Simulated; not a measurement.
# AgS, PBEsol: a self-consistent calculation at fixed positions

Program: an electronic-structure code (development build), plane waves with its own PAW datasets. The cell is a known structure type with other elements put in, at an estimated volume. It was generated, and needn't be a real material.

## Input

Lengths are in Å, energies in eV and positions fractional. Keys for the starting density, mixing and convergence are left out.

```yaml
crystal:
  lattice:
    - [0.0, 2.714633, 2.714633]
    - [2.714633, 0.0, 2.714633]
    - [2.714633, 2.714633, 0.0]
  atoms:
    - { symbol: Ag, position: [0.0, 0.0, 0.0] }
    - { symbol: S, position: [0.25, 0.25, 0.25] }
kpoints:
  mp_grid: { grid: [6, 6, 6], shift: [0.0, 0.0, 0.0] }
magnetization:
  spin_polarized: false
scf:
  occupations: { method: fermi_dirac }
  lower_state_search: "off"
hamiltonian:
  pseudopotentials: { kind: paw }
  xc: pbesol
basis:
  ecutwfc: 420
```

## Result

- Free energy: -8406.7958 eV per cell, -4203.3979 eV per atom (its zero depends on the PAW datasets)
- Energy extrapolated to zero smearing: -8406.7684 eV per cell
- Valence electrons: 25
- k-points at the start of the run: 16
- Spin: not polarised

Electrons near each atom are the smooth valence density's integral over a sphere (radii in Å: Ag 1.40, S 1.32). The spheres may overlap, only waves up to 11 Å⁻¹ are summed, and the values aren't ionic charges.

| Atom | Electrons |
|---|---|
| Ag 1 | 18.35 |
| S 2 | 5.49 |

Long-wave Fourier components of the smooth valence density, as its integral over the cell times exp(-iG·r), in electrons:

| h k l | d, Å | Re | Im |
|---|---|---|---|
| 0 0 1 | 3.135 | 12.9 | -2.76 |
| 0 1 0 | 3.135 | 12.9 | -2.76 |
| 1 0 0 | 3.135 | 12.9 | -2.76 |
| 1 1 1 | 3.135 | 12.9 | 2.76 |
| 0 1 1 | 2.715 | 9.50 | 0.00 |
| 1 0 1 | 2.715 | 9.50 | 0.00 |
| 1 1 0 | 2.715 | 9.50 | 0.00 |
| 0 1 -1 | 1.919 | 8.51 | 0.00 |
| 1 0 -1 | 1.919 | 8.51 | 0.00 |
| 1 1 2 | 1.919 | 8.51 | 0.00 |
| 1 2 1 | 1.919 | 8.51 | 0.00 |
| 1 -1 0 | 1.919 | 8.51 | 0.00 |
| 2 1 1 | 1.919 | 8.51 | 0.00 |
| 1 1 -1 | 1.637 | 6.00 | -0.15 |

This state isn't known to be the ground state.
